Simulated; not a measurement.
# Br2Tl2Hf2, PBE: a self-consistent calculation at fixed positions

Program: an electronic-structure code (development build), plane waves with its own PAW datasets. The cell is a known structure type with other elements put in, then strained and with its atoms displaced. It was generated, and needn't be a real material.

## Input

Lengths are in Å, energies in eV and positions fractional. Keys for the starting density, mixing and convergence are left out.

```yaml
crystal:
  lattice:
    - [3.933801, 0.023131, -0.090928]
    - [0.023131, 4.037922, -0.008524]
    - [-0.202061, -0.018943, 9.303621]
  atoms:
    - { symbol: Br, position: [0.019137, 0.524313, 0.634369] }
    - { symbol: Br, position: [0.487918, 0.028142, 0.375626] }
    - { symbol: Tl, position: [0.958023, 0.00092, 0.990087] }
    - { symbol: Tl, position: [0.523336, 0.539075, 0.993916] }
    - { symbol: Hf, position: [0.944204, 0.473081, 0.277616] }
    - { symbol: Hf, position: [0.468779, 0.010536, 0.741551] }
kpoints:
  mp_grid: { grid: [5, 5, 2], shift: [0.5, 0.5, 0.5] }
magnetization:
  spin_polarized: false
scf:
  occupations: { method: fermi_dirac }
  lower_state_search: "off"
hamiltonian:
  pseudopotentials: { kind: paw }
  xc: pbe
basis:
  ecutwfc: 420
```

## Result

- Free energy: -59896.0855 eV per cell, -9982.6809 eV per atom (its zero depends on the PAW datasets)
- Energy extrapolated to zero smearing: -59896.0096 eV per cell
- Valence electrons: 92
- k-points at the start of the run: 25
- Spin: not polarised

Electrons near each atom are the smooth valence density's integral over a sphere (radii in Å: Br 1.40, Tl 1.40, Hf 1.40). The spheres may overlap, only waves up to 11 Å⁻¹ are summed, and the values aren't ionic charges.

| Atom | Electrons |
|---|---|
| Br 1 | 6.11 |
| Br 2 | 6.12 |
| Tl 3 | 11.59 |
| Tl 4 | 11.59 |
| Hf 5 | 23.73 |
| Hf 6 | 23.81 |

Long-wave Fourier components of the smooth valence density, as its integral over the cell times exp(-iG·r), in electrons:

| h k l | d, Å | Re | Im |
|---|---|---|---|
| 0 0 1 | 9.296 | 9.91 | 1.81 |
| 0 0 2 | 4.648 | -22.6 | 7.00 |
| 0 1 0 | 4.038 | 0.53 | -2.78 |
| 1 0 0 | 3.931 | -1.10 | 5.73 |
| 0 1 -1 | 3.709 | 5.39 | -30.4 |
| 0 1 1 | 3.698 | -0.60 | 35.8 |
| 1 0 -1 | 3.680 | -12.6 | 34.3 |
| 1 0 1 | 3.564 | 8.07 | -28.0 |
| 0 0 3 | 3.099 | 29.7 | -0.38 |
| 1 0 -2 | 3.070 | 3.94 | -1.15 |
| 0 1 -2 | 3.054 | -2.37 | 7.07 |
| 0 1 2 | 3.043 | 1.12 | 3.98 |
| 1 0 2 | 2.937 | -1.76 | 2.58 |
| 1 1 0 | 2.833 | -23.6 | -10.4 |

This state isn't known to be the ground state.
